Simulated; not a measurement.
# N4Ni4Li4, a composed functional: a self-consistent calculation at fixed positions

Program: an electronic-structure code (development build), plane waves with its own PAW datasets. The cell is a slab in vacuum. It was generated, and needn't be a real material.

## Input

Lengths are in Å, energies in eV and positions fractional. Keys for the starting density, mixing and convergence are left out.

```yaml
crystal:
  lattice:
    - [3.368409, 0.0, 0.0]
    - [1.701088, -2.959841, 0.0]
    - [0.0, 0.0, 26.80860296]
  atoms:
    - { symbol: "N", position: [0.139974, 0.220723, 0.34491096] }
    - { symbol: "N", position: [0.467371, 0.61412, 0.44707847] }
    - { symbol: "N", position: [0.890274, 0.844008, 0.54753474] }
    - { symbol: "N", position: [0.294187, 0.174362, 0.65102698] }
    - { symbol: Ni, position: [0.856144, 0.903891, 0.3170624] }
    - { symbol: Ni, position: [0.134241, 0.141971, 0.42525384] }
    - { symbol: Ni, position: [0.487343, 0.536346, 0.52021022] }
    - { symbol: Ni, position: [0.819861, 0.917522, 0.63273306] }
    - { symbol: Li, position: [0.491066, 0.457026, 0.3607914] }
    - { symbol: Li, position: [0.74657, 0.939109, 0.47988905] }
    - { symbol: Li, position: [0.167164, 0.215898, 0.577739] }
    - { symbol: Li, position: [0.495234, 0.616766, 0.6829376] }
kpoints:
  mp_grid: { grid: [6, 6, 1], shift: [0.5, 0.5, 0.0] }
magnetization:
  spin_polarized: false
scf:
  occupations: { method: fermi_dirac }
  lower_state_search: "off"
hamiltonian:
  pseudopotentials: { kind: paw }
  xc: { exchange: rpbe, correlation: lda }
efield:
  axis: 3
  dipole_correction: true
basis:
  ecutwfc: 420
```

## Result

- Free energy: -25898.1517 eV per cell, -2158.1793 eV per atom (its zero depends on the PAW datasets)
- Energy extrapolated to zero smearing: -25897.9918 eV per cell
- Valence electrons: 104
- k-points at the start of the run: 18
- Spin: not polarised

Electrons near each atom are the smooth valence density's integral over a sphere (radii in Å: N 1.02, Ni 1.38, Li 1.40). The spheres may overlap, only waves up to 11 Å⁻¹ are summed, and the values aren't ionic charges.

| Atom | Electrons |
|---|---|
| N 1 | 4.81 |
| N 2 | 5.00 |
| N 3 | 4.84 |
| N 4 | 5.06 |
| Ni 5 | 17.58 |
| Ni 6 | 18.23 |
| Ni 7 | 18.06 |
| Ni 8 | 18.42 |
| Li 9 | 4.33 |
| Li 10 | 4.31 |
| Li 11 | 3.74 |
| Li 12 | 3.36 |

Long-wave Fourier components of the smooth valence density, as its integral over the cell times exp(-iG·r), in electrons:

| h k l | d, Å | Re | Im |
|---|---|---|---|
| 0 0 1 | 26.809 | -77.0 | -7.71 |
| 0 0 2 | 13.404 | 20.6 | 4.58 |
| 0 0 3 | 8.936 | 17.5 | 4.58 |
| 0 0 4 | 6.702 | -14.7 | -5.25 |
| 0 0 5 | 5.362 | -9.51 | -6.48 |
| 0 0 6 | 4.468 | 21.2 | 16.2 |
| 0 0 7 | 3.830 | -8.90 | -7.08 |
| 0 0 8 | 3.351 | -10.6 | -19.3 |
| 0 0 9 | 2.979 | 16.8 | 42.3 |
| 0 1 0 | 2.960 | 18.8 | 5.06 |
| 0 1 1 | 2.942 | -12.1 | -6.34 |
| 0 1 -1 | 2.942 | -3.96 | 2.98 |
| 1 1 0 | 2.935 | 8.97 | 10.0 |
| 1 0 0 | 2.920 | 7.26 | 7.29 |

This state isn't known to be the ground state.
